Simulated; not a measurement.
# O8Ga2Bi2, a composed functional: a self-consistent calculation at fixed positions

Program: an electronic-structure code (development build), plane waves with its own PAW datasets. The cell is a known structure type with other elements put in, at an estimated volume. It was generated, and needn't be a real material.

## Input

Lengths are in Å, energies in eV and positions fractional. Keys for the starting density, mixing and convergence are left out.

```yaml
crystal:
  lattice:
    - [3.879005, 0.0, 0.0]
    - [1.939502, -7.534706, 0.0]
    - [0.0, 0.0, -5.591667]
  atoms:
    - { symbol: O, position: [0.188, 0.624, 0.515] }
    - { symbol: O, position: [0.812, 0.376, 0.015] }
    - { symbol: O, position: [0.812, 0.376, 0.485] }
    - { symbol: O, position: [0.188, 0.624, 0.985] }
    - { symbol: Ga, position: [0.0839, 0.8322, 0.75] }
    - { symbol: Ga, position: [0.9161, 0.1678, 0.25] }
    - { symbol: Bi, position: [0.312, 0.376, 0.75] }
    - { symbol: Bi, position: [0.688, 0.624, 0.25] }
    - { symbol: O, position: [0.591, 0.818, 0.75] }
    - { symbol: O, position: [0.409, 0.182, 0.25] }
    - { symbol: O, position: [0.0, 0.0, 0.0] }
    - { symbol: O, position: [0.0, 0.0, 0.5] }
kpoints:
  mp_grid: { grid: [5, 3, 3], shift: [0.5, 0.5, 0.5] }
magnetization:
  spin_polarized: false
scf:
  occupations: { method: fermi_dirac, width: 0.0242 }
  lower_state_search: "off"
hamiltonian:
  pseudopotentials: { kind: paw }
  xc: { exchange: rpbe, correlation: pbe }
basis:
  ecutwfc: 420
```

## Result

- Free energy: -36944.9025 eV per cell, -3078.7419 eV per atom (its zero depends on the PAW datasets)
- Energy extrapolated to zero smearing: -36944.8816 eV per cell
- Valence electrons: 104
- k-points at the start of the run: 16
- Spin: not polarised

Electrons near each atom are the smooth valence density's integral over a sphere (radii in Å: O 0.95, Ga 1.40, Bi 1.40). The spheres may overlap, only waves up to 11 Å⁻¹ are summed, and the values aren't ionic charges.

| Atom | Electrons |
|---|---|
| O 1 | 5.62 |
| O 2 | 5.62 |
| O 3 | 5.62 |
| O 4 | 5.62 |
| Ga 5 | 13.13 |
| Ga 6 | 13.13 |
| Bi 7 | 12.58 |
| Bi 8 | 12.58 |
| O 9 | 5.53 |
| O 10 | 5.53 |
| O 11 | 5.56 |
| O 12 | 5.56 |

Long-wave Fourier components of the smooth valence density, as its integral over the cell times exp(-iG·r), in electrons:

| h k l | d, Å | Re | Im |
|---|---|---|---|
| 0 1 0 | 7.535 | -6.87 | 0.00 |
| 0 1 1 | 4.490 | -14.5 | 0.00 |
| 0 1 -1 | 4.490 | 14.5 | 0.00 |
| 0 2 0 | 3.767 | -6.28 | 0.00 |
| 1 0 0 | 3.756 | 19.2 | 0.00 |
| 1 1 0 | 3.756 | 19.2 | 0.00 |
| 0 2 1 | 3.124 | -37.2 | 0.00 |
| 0 2 -1 | 3.124 | 37.2 | 0.00 |
| 1 0 1 | 3.118 | 20.9 | 0.00 |
| 1 0 -1 | 3.118 | -20.9 | 0.00 |
| 1 1 1 | 3.118 | -20.9 | 0.00 |
| 1 1 -1 | 3.118 | 20.9 | 0.00 |
| 1 2 0 | 3.070 | 8.11 | 0.00 |
| 1 -1 0 | 3.070 | 8.11 | 0.00 |

This state isn't known to be the ground state.
